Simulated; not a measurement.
# Cu2Cr4O8, PBE +U: a self-consistent calculation at fixed positions

Program: an electronic-structure code (development build), plane waves with its own PAW datasets. The cell matches entry 2006190 of the Crystallography Open Database, at 0.989 times its volume per atom.

## Input

Lengths are in Å, energies in eV and positions fractional. Keys for the starting density, mixing and convergence are left out.

```yaml
crystal:
  lattice:
    - [-3.00616193, 3.00616193, 3.88034571]
    - [3.00616193, -3.00616193, 3.88034571]
    - [3.00616193, 3.00616193, -3.88034571]
  atoms:
    - { symbol: Cu, position: [0.125, 0.875, 0.25] }
    - { symbol: Cu, position: [0.875, 0.125, 0.75] }
    - { symbol: Cr, position: [0.0, 0.5, 0.5] }
    - { symbol: Cr, position: [0.5, 0.5, 0.5] }
    - { symbol: Cr, position: [0.5, 0.5, 0.0] }
    - { symbol: Cr, position: [0.5, 0.0, 0.0] }
    - { symbol: O, position: [0.7152, 0.248, 0.4672] }
    - { symbol: O, position: [0.248, 0.2808, 0.5328] }
    - { symbol: O, position: [0.2808, 0.248, 0.0328] }
    - { symbol: O, position: [0.248, 0.7152, 0.9672] }
    - { symbol: O, position: [0.2848, 0.752, 0.5328] }
    - { symbol: O, position: [0.752, 0.2848, 0.0328] }
    - { symbol: O, position: [0.7192, 0.752, 0.9672] }
    - { symbol: O, position: [0.752, 0.7192, 0.4672] }
kpoints:
  mp_grid: { grid: [4, 4, 4], shift: [0.5, 0.5, 0.5] }
magnetization:
  spin_polarized: true
scf:
  occupations: { method: fermi_dirac, width: 0.043 }
hamiltonian:
  pseudopotentials: { kind: paw }
  xc: pbe
  hubbard:
    projectors: all-electron-ortho-atomic
    sites:
      - { species: Cr, l: d, u_eff: 4.51 }
      - { species: Cu, l: d, u_eff: 2.57 }
basis:
  ecutwfc: 420
```

## Result

- Free energy: -31291.3162 eV per cell, -2235.0940 eV per atom (its zero depends on the PAW datasets)
- Energy extrapolated to zero smearing: -31291.3154 eV per cell
- Valence electrons: 142
- k-points at the start of the run: 32 (the crystal's symmetry wasn't imposed)
- Spin: collinear
- Total spin moment of the cell: about 10.0 μB

Electrons near each atom are the smooth valence density's integral over a sphere (radii in Å: Cu 1.40, Cr 1.40, O 0.95). The spheres may overlap, only waves up to 11 Å⁻¹ are summed, and the values aren't ionic charges. The spin moments are the program's own, from other spheres that don't overlap.

| Atom | Electrons | Spin moment, μB |
|---|---|---|
| Cu 1 | 18.99 | -0.58 |
| Cu 2 | 18.99 | -0.58 |
| Cr 3 | 14.16 | 2.44 |
| Cr 4 | 14.16 | 2.44 |
| Cr 5 | 14.16 | 2.44 |
| Cr 6 | 14.16 | 2.44 |
| O 7 | 5.78 | -0.10 |
| O 8 | 5.78 | -0.10 |
| O 9 | 5.78 | -0.10 |
| O 10 | 5.78 | -0.10 |
| O 11 | 5.78 | -0.10 |
| O 12 | 5.78 | -0.10 |
| O 13 | 5.78 | -0.10 |
| O 14 | 5.78 | -0.10 |

Long-wave Fourier components of the smooth valence density, as its integral over the cell times exp(-iG·r), in electrons:

| h k l | d, Å | Re | Im |
|---|---|---|---|
| 0 1 0 | 4.753 | -3.49 | 0.00 |
| 0 1 -1 | 4.753 | 3.49 | 0.00 |
| 1 0 0 | 4.753 | -3.49 | 0.00 |
| 1 0 -1 | 4.753 | -3.49 | 0.00 |
| 1 -1 1 | 3.006 | -30.5 | 0.00 |
| 1 -1 -1 | 3.006 | 30.5 | 0.00 |
| 0 2 -1 | 2.866 | -28.1 | 0.00 |
| 1 1 0 | 2.866 | 28.1 | 0.00 |
| 1 1 -2 | 2.866 | -28.1 | 0.00 |
| 2 0 -1 | 2.866 | 28.1 | 0.00 |
| 0 1 1 | 2.541 | 31.9 | 0.00 |
| 0 1 -2 | 2.541 | -31.9 | 0.00 |
| 1 0 1 | 2.541 | -31.9 | 0.00 |
| 1 0 -2 | 2.541 | -31.9 | 0.00 |

This state isn't known to be the ground state.
